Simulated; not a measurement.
# BPrPd3, r2SCAN: a self-consistent calculation at fixed positions

Program: an electronic-structure code (development build), plane waves with its own PAW datasets. The cell matches entry 1511296 of the Crystallography Open Database, at 1.027 times its volume per atom.

## Input

Lengths are in Å, energies in eV and positions fractional. Keys for the starting density, mixing and convergence are left out.

```yaml
crystal:
  lattice:
    - [4.23196094, 0.0, 0.0]
    - [0.0, 4.23196094, 0.0]
    - [0.0, 0.0, 4.23196094]
  atoms:
    - { symbol: B, position: [0.5, 0.5, 0.5] }
    - { symbol: Pr, position: [0.0, 0.0, 0.0] }
    - { symbol: Pd, position: [0.0, 0.5, 0.5] }
    - { symbol: Pd, position: [0.5, 0.0, 0.5] }
    - { symbol: Pd, position: [0.5, 0.5, 0.0] }
kpoints:
  mp_grid: { grid: [4, 4, 4], shift: [0.0, 0.0, 0.0] }
magnetization:
  spin_polarized: false
scf:
  occupations: { method: fermi_dirac, width: 0.1108 }
  lower_state_search: standard
hamiltonian:
  pseudopotentials: { kind: paw }
  xc: r2scan
basis:
  ecutwfc: 500
```

## Result

- Free energy: -28063.7117 eV per cell, -5612.7423 eV per atom (its zero depends on the PAW datasets)
- Energy extrapolated to zero smearing: -28063.4976 eV per cell
- Valence electrons: 70
- k-points at the start of the run: 10
- Spin: not polarised

Electrons near each atom are the smooth valence density's integral over a sphere (radii in Å: B 1.15, Pr 1.40, Pd 1.40). The spheres may overlap, only waves up to 11 Å⁻¹ are summed, and the values aren't ionic charges.

| Atom | Electrons |
|---|---|
| B 1 | 3.23 |
| Pr 2 | 10.51 |
| Pd 3 | 17.64 |
| Pd 4 | 17.64 |
| Pd 5 | 17.64 |

Long-wave Fourier components of the smooth valence density, as its integral over the cell times exp(-iG·r), in electrons:

| h k l | d, Å | Re | Im |
|---|---|---|---|
| 0 0 1 | 4.232 | -8.18 | 0.00 |
| 0 1 0 | 4.232 | -8.18 | 0.00 |
| 1 0 0 | 4.232 | -8.18 | 0.00 |
| 0 1 1 | 2.992 | -4.78 | 0.00 |
| 0 1 -1 | 2.992 | -4.78 | 0.00 |
| 1 0 1 | 2.992 | -4.78 | 0.00 |
| 1 0 -1 | 2.992 | -4.78 | 0.00 |
| 1 1 0 | 2.992 | -4.78 | 0.00 |
| 1 -1 0 | 2.992 | -4.78 | 0.00 |
| 1 1 1 | 2.443 | 31.8 | 0.00 |
| 1 1 -1 | 2.443 | 31.8 | 0.00 |
| 1 -1 1 | 2.443 | 31.8 | 0.00 |
| 1 -1 -1 | 2.443 | 31.8 | 0.00 |
| 0 0 2 | 2.116 | 27.4 | 0.00 |

This state isn't known to be the ground state.
